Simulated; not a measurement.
# F12Ta2Ag, PBE: a self-consistent calculation at fixed positions

Program: an electronic-structure code (development build), plane waves with its own PAW datasets. The cell matches entry 1509318 of the Crystallography Open Database, at 1.020 times its volume per atom.

## Input

Lengths are in Å, energies in eV and positions fractional. Keys for the starting density, mixing and convergence are left out.

```yaml
crystal:
  lattice:
    - [9.105478, 0.0, 0.0]
    - [-1.351485, 2.893104, 4.534415]
    - [-0.139733, -2.609086, 4.534415]
  atoms:
    - { symbol: F, position: [0.1305, 0.73, 0.2429] }
    - { symbol: F, position: [0.8695, 0.27, 0.7571] }
    - { symbol: F, position: [0.2028, 0.2856, 0.628] }
    - { symbol: F, position: [0.7972, 0.7144, 0.372] }
    - { symbol: F, position: [0.436, 0.7349, 0.2823] }
    - { symbol: F, position: [0.564, 0.2651, 0.7177] }
    - { symbol: F, position: [0.3712, 0.2704, 0.2008] }
    - { symbol: F, position: [0.6288, 0.7296, 0.7992] }
    - { symbol: F, position: [0.081, 0.258, 0.1814] }
    - { symbol: F, position: [0.919, 0.742, 0.8186] }
    - { symbol: Ta, position: [0.2694, 0.5109, 0.2237] }
    - { symbol: Ta, position: [0.7306, 0.4891, 0.7763] }
    - { symbol: F, position: [0.2775, 0.7342, 0.8237] }
    - { symbol: F, position: [0.7225, 0.2658, 0.1763] }
    - { symbol: Ag, position: [0.0, 0.0, 0.0] }
kpoints:
  mp_grid: { grid: [2, 4, 4], shift: [0.5, 0.5, 0.0] }
magnetization:
  spin_polarized: false
scf:
  occupations: { method: fermi_dirac }
  lower_state_search: "off"
hamiltonian:
  pseudopotentials: { kind: paw }
  xc: pbe
basis:
  ecutwfc: 420
```

## Result

- Free energy: -37164.0859 eV per cell, -2477.6057 eV per atom (its zero depends on the PAW datasets)
- Energy extrapolated to zero smearing: -37164.0146 eV per cell
- Valence electrons: 129
- k-points at the start of the run: 16
- Spin: not polarised

Electrons near each atom are the smooth valence density's integral over a sphere (radii in Å: F 0.96, Ta 1.40, Ag 1.40). The spheres may overlap, only waves up to 11 Å⁻¹ are summed, and the values aren't ionic charges.

| Atom | Electrons |
|---|---|
| F 1 | 6.74 |
| F 2 | 6.74 |
| F 3 | 6.74 |
| F 4 | 6.74 |
| F 5 | 6.75 |
| F 6 | 6.75 |
| F 7 | 6.74 |
| F 8 | 6.74 |
| F 9 | 6.75 |
| F 10 | 6.75 |
| Ta 11 | 12.25 |
| Ta 12 | 12.25 |
| F 13 | 6.73 |
| F 14 | 6.73 |
| Ag 15 | 18.05 |

Long-wave Fourier components of the smooth valence density, as its integral over the cell times exp(-iG·r), in electrons:

| h k l | d, Å | Re | Im |
|---|---|---|---|
| 1 0 0 | 8.789 | 15.9 | 0.00 |
| 0 1 0 | 4.769 | -11.7 | 0.00 |
| 1 -1 0 | 4.740 | 17.1 | 0.00 |
| 0 0 1 | 4.638 | 22.5 | 0.00 |
| 0 1 1 | 4.534 | 13.5 | 0.00 |
| 2 0 0 | 4.394 | -10.1 | 0.00 |
| 1 -1 -1 | 4.305 | -8.89 | 0.00 |
| 1 0 1 | 4.278 | -9.23 | 0.00 |
| 1 0 -1 | 3.947 | 39.3 | 0.00 |
| 1 1 1 | 3.801 | 37.9 | 0.00 |
| 1 1 0 | 3.798 | 16.7 | 0.00 |
| 2 -1 0 | 3.755 | 37.7 | 0.00 |
| 2 -1 -1 | 3.427 | 19.2 | 0.00 |
| 2 0 1 | 3.358 | 16.9 | 0.00 |

This state isn't known to be the ground state.
